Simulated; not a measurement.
# NiThSn, a composed functional: a self-consistent calculation at fixed positions

Program: an electronic-structure code (development build), plane waves with its own PAW datasets. The cell is a known structure type with other elements put in, then strained and with its atoms displaced. It was generated, and needn't be a real material.

## Input

Lengths are in Å, energies in eV and positions fractional. Keys for the starting density, mixing and convergence are left out.

```yaml
crystal:
  lattice:
    - [0.001373, 3.273845, 3.272608]
    - [3.271484, 0.000524, 3.273457]
    - [3.271835, 3.275045, 0.000172]
  atoms:
    - { symbol: Ni, position: [0.498138, 0.469045, 0.519235] }
    - { symbol: Th, position: [0.22351, 0.252881, 0.274085] }
    - { symbol: Sn, position: [0.012854, 0.999027, 0.977483] }
kpoints:
  mp_grid: { grid: [3, 3, 3], shift: [0, 0, 0] }
magnetization:
  spin_polarized: false
scf:
  occupations: { method: methfessel_paxton, width: 0.0784 }
hamiltonian:
  pseudopotentials: { kind: paw }
  xc: { preset: r2scan0, exx: 0.365 }
basis:
  ecutwfc: 500
```

## Result

The hybrid ran on the mesh above. Its free energy and density were then corrected to a 5×5×5 mesh, by adding the change that an r2SCAN run showed between the two meshes.

- Free energy: -25116.7002 eV per cell, -8372.2334 eV per atom (its zero depends on the PAW datasets)
- Valence electrons: 44
- k-points at the start of the run: 14
- Spin: not polarised

Electrons near each atom are the smooth valence density's integral over a sphere (radii in Å: Ni 1.38, Th 1.40, Sn 1.40). The spheres may overlap, only waves up to 11 Å⁻¹ are summed, and the values aren't ionic charges.

| Atom | Electrons |
|---|---|
| Ni 1 | 17.69 |
| Th 2 | 8.73 |
| Sn 3 | 12.63 |

Long-wave Fourier components of the smooth valence density, as its integral over the cell times exp(-iG·r), in electrons:

| h k l | d, Å | Re | Im |
|---|---|---|---|
| 1 1 1 | 3.780 | -5.31 | 4.89 |
| 0 0 1 | 3.780 | -6.19 | -2.25 |
| 0 1 0 | 3.779 | -5.18 | -8.38 |
| 1 0 0 | 3.778 | -4.47 | -6.41 |
| 1 0 1 | 3.274 | 18.5 | -1.10 |
| 1 1 0 | 3.273 | 18.3 | 1.60 |
| 0 1 1 | 3.271 | 18.5 | 3.13 |
| 0 1 -1 | 2.315 | 19.3 | 3.07 |
| 1 1 2 | 2.315 | 19.7 | 0.60 |
| 2 1 1 | 2.314 | 19.9 | 1.36 |
| 1 2 1 | 2.314 | 19.5 | 3.69 |
| 1 -1 0 | 2.313 | 19.7 | -2.35 |
| 1 0 -1 | 2.313 | 19.6 | 0.75 |
| 1 0 2 | 1.974 | -5.13 | 4.27 |

This state isn't known to be the ground state.
